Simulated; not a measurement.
# Ga2Ta, r2SCAN: a self-consistent calculation at fixed positions

Program: an electronic-structure code (development build), plane waves with its own PAW datasets. The cell is a known structure type with other elements put in, at an estimated volume. It was generated, and needn't be a real material.

## Input

Lengths are in Å, energies in eV and positions fractional. Keys for the starting density, mixing and convergence are left out.

```yaml
crystal:
  lattice:
    - [0.0, 3.288953, 0.0]
    - [3.272215, 0.0, 0.0]
    - [1.636108, 1.644477, -4.015473]
  atoms:
    - { symbol: Ga, position: [0.339, 0.339, 0.322] }
    - { symbol: Ga, position: [0.661, 0.661, 0.678] }
    - { symbol: Ta, position: [0.0, 0.0, 0.0] }
kpoints:
  mp_grid: { grid: [6, 6, 5], shift: [0.0, 0.5, 0.0] }
magnetization:
  spin_polarized: false
scf:
  occupations: { method: fermi_dirac }
  lower_state_search: "off"
hamiltonian:
  pseudopotentials: { kind: paw }
  xc: r2scan
basis:
  ecutwfc: 500
```

## Result

- Free energy: -17523.7931 eV per cell, -5841.2644 eV per atom (its zero depends on the PAW datasets)
- Energy extrapolated to zero smearing: -17523.7383 eV per cell
- Valence electrons: 39
- k-points at the start of the run: 90
- Spin: not polarised

Electrons near each atom are the smooth valence density's integral over a sphere (radii in Å: Ga 1.40, Ta 1.40). The spheres may overlap, only waves up to 11 Å⁻¹ are summed, and the values aren't ionic charges.

| Atom | Electrons |
|---|---|
| Ga 1 | 12.56 |
| Ga 2 | 12.56 |
| Ta 3 | 11.62 |

Long-wave Fourier components of the smooth valence density, as its integral over the cell times exp(-iG·r), in electrons:

| h k l | d, Å | Re | Im |
|---|---|---|---|
| 0 0 1 | 4.016 | -0.36 | 0.00 |
| 1 0 0 | 3.044 | -3.03 | 0.00 |
| 1 0 1 | 3.044 | -3.03 | 0.00 |
| 0 1 0 | 3.030 | -3.04 | 0.00 |
| 0 1 1 | 3.030 | -3.04 | 0.00 |
| 1 1 1 | 2.320 | 20.0 | 0.00 |
| 1 -1 0 | 2.320 | 19.9 | 0.00 |
| 1 0 -1 | 2.076 | 17.8 | 0.00 |
| 1 0 2 | 2.076 | 17.8 | 0.00 |
| 0 1 2 | 2.072 | 17.8 | 0.00 |
| 0 1 -1 | 2.072 | 17.8 | 0.00 |
| 1 1 0 | 2.009 | -2.62 | 0.00 |
| 1 1 2 | 2.009 | -2.62 | 0.00 |
| 1 -1 1 | 2.009 | -2.63 | 0.00 |

This state isn't known to be the ground state.
